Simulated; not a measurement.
# BeK4Sb2, PBE: a self-consistent calculation at fixed positions

Program: an electronic-structure code (development build), plane waves with its own PAW datasets. The cell is a known structure type with other elements put in, then strained and with its atoms displaced. It was generated, and needn't be a real material.

## Input

Lengths are in Å, energies in eV and positions fractional. Keys for the starting density, mixing and convergence are left out.

```yaml
crystal:
  lattice:
    - [2.761711, 5.044131, 0.090934]
    - [-2.988563, 5.175104, 0.06397]
    - [0.116439, -3.271014, 8.692697]
  atoms:
    - { symbol: Be, position: [0.99558, 0.987514, 0.990325] }
    - { symbol: K, position: [0.38763, 0.347153, 0.132278] }
    - { symbol: K, position: [0.619799, 0.629579, 0.87635] }
    - { symbol: Sb, position: [0.071347, 0.078371, 0.237195] }
    - { symbol: Sb, position: [0.919582, 0.929378, 0.754495] }
    - { symbol: K, position: [0.213439, 0.200307, 0.63065] }
    - { symbol: K, position: [0.791661, 0.800591, 0.36693] }
kpoints:
  mp_grid: { grid: [4, 4, 2], shift: [0.5, 0.0, 0.5] }
magnetization:
  spin_polarized: false
scf:
  occupations: { method: fermi_dirac }
  lower_state_search: "off"
hamiltonian:
  pseudopotentials: { kind: paw }
  xc: pbe
basis:
  ecutwfc: 420
```

## Result

- Free energy: -19214.8312 eV per cell, -2744.9759 eV per atom (its zero depends on the PAW datasets)
- Energy extrapolated to zero smearing: -19214.8311 eV per cell
- Valence electrons: 68
- k-points at the start of the run: 16
- Spin: not polarised

Electrons near each atom are the smooth valence density's integral over a sphere (radii in Å: Be 1.31, K 1.40, Sb 1.40). The spheres may overlap, only waves up to 11 Å⁻¹ are summed, and the values aren't ionic charges.

| Atom | Electrons |
|---|---|
| Be 1 | 2.23 |
| K 2 | 7.85 |
| K 3 | 7.84 |
| Sb 4 | 13.30 |
| Sb 5 | 13.34 |
| K 6 | 7.84 |
| K 7 | 7.85 |

Long-wave Fourier components of the smooth valence density, as its integral over the cell times exp(-iG·r), in electrons:

| h k l | d, Å | Re | Im |
|---|---|---|---|
| 0 0 1 | 8.741 | 3.56 | -0.26 |
| 0 1 0 | 5.018 | 18.9 | -1.08 |
| 1 1 -1 | 4.981 | 14.2 | -1.27 |
| 1 0 0 | 4.850 | 16.0 | 0.85 |
| 1 1 0 | 4.807 | 3.28 | 0.37 |
| 0 1 -1 | 4.748 | 2.51 | -0.31 |
| 1 0 -1 | 4.565 | 0.93 | 0.26 |
| 0 0 2 | 4.370 | -23.6 | -1.06 |
| 0 1 1 | 4.041 | -14.3 | -0.43 |
| 1 0 1 | 3.977 | -13.6 | 0.17 |
| 1 1 -2 | 3.968 | -14.7 | -1.05 |
| 1 1 1 | 3.716 | 4.19 | -0.30 |
| 0 1 -2 | 3.647 | 3.67 | 2.26 |
| 1 0 -2 | 3.544 | 2.81 | 0.23 |

This state isn't known to be the ground state.
